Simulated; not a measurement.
# K2MnF6, r2SCAN: a self-consistent calculation at fixed positions

Program: an electronic-structure code (development build), plane waves with its own PAW datasets. The cell is a known structure type with other elements put in, at an estimated volume. It was generated, and needn't be a real material.

## Input

Lengths are in Å, energies in eV and positions fractional. Keys for the starting density, mixing and convergence are left out.

```yaml
crystal:
  lattice:
    - [0.0, 4.119624, 4.119624]
    - [4.119624, 0.0, 4.119624]
    - [4.119624, 4.119624, 0.0]
  atoms:
    - { symbol: K, position: [0.25, 0.25, 0.25] }
    - { symbol: K, position: [0.75, 0.75, 0.75] }
    - { symbol: Mn, position: [0.0, 0.0, 0.0] }
    - { symbol: F, position: [0.795, 0.205, 0.205] }
    - { symbol: F, position: [0.205, 0.795, 0.205] }
    - { symbol: F, position: [0.205, 0.795, 0.795] }
    - { symbol: F, position: [0.795, 0.205, 0.795] }
    - { symbol: F, position: [0.205, 0.205, 0.795] }
    - { symbol: F, position: [0.795, 0.795, 0.205] }
kpoints:
  mp_grid: { grid: [4, 4, 4], shift: [0.0, 0.0, 0.0] }
magnetization:
  spin_polarized: true
scf:
  occupations: { method: fermi_dirac }
hamiltonian:
  pseudopotentials: { kind: paw }
  xc: r2scan
basis:
  ecutwfc: 500
```

## Result

- Free energy: -11855.7126 eV per cell, -1317.3014 eV per atom (its zero depends on the PAW datasets)
- Energy extrapolated to zero smearing: -11855.7126 eV per cell
- Valence electrons: 75
- k-points at the start of the run: 8
- Spin: collinear
- Total spin moment of the cell: about 3.0 μB

Electrons near each atom are the smooth valence density's integral over a sphere (radii in Å: K 1.40, Mn 1.40, F 0.96). The spheres may overlap, only waves up to 11 Å⁻¹ are summed, and the values aren't ionic charges. The spin moments are the program's own, from other spheres that don't overlap.

| Atom | Electrons | Spin moment, μB |
|---|---|---|
| K 1 | 7.80 | 0.00 |
| K 2 | 7.80 | 0.00 |
| Mn 3 | 19.14 | 2.26 |
| F 4 | 6.83 | 0.04 |
| F 5 | 6.83 | 0.04 |
| F 6 | 6.83 | 0.04 |
| F 7 | 6.83 | 0.04 |
| F 8 | 6.83 | 0.04 |
| F 9 | 6.83 | 0.04 |

Long-wave Fourier components of the smooth valence density, as its integral over the cell times exp(-iG·r), in electrons:

| h k l | d, Å | Re | Im |
|---|---|---|---|
| 0 0 1 | 4.757 | 23.1 | 0.00 |
| 0 1 0 | 4.757 | 23.1 | 0.00 |
| 1 0 0 | 4.757 | 23.1 | 0.00 |
| 1 1 1 | 4.757 | 23.1 | 0.00 |
| 0 1 1 | 4.120 | 13.5 | 0.00 |
| 1 0 1 | 4.120 | 13.5 | 0.00 |
| 1 1 0 | 4.120 | 13.5 | 0.00 |
| 1 2 1 | 2.913 | 12.3 | 0.00 |
| 2 1 1 | 2.913 | 12.3 | 0.00 |
| 0 1 -1 | 2.913 | 12.3 | 0.00 |
| 1 0 -1 | 2.913 | 12.3 | 0.00 |
| 1 1 2 | 2.913 | 12.3 | 0.00 |
| 1 -1 0 | 2.913 | 12.3 | 0.00 |
| 0 1 2 | 2.484 | 7.03 | 0.00 |

This state isn't known to be the ground state.
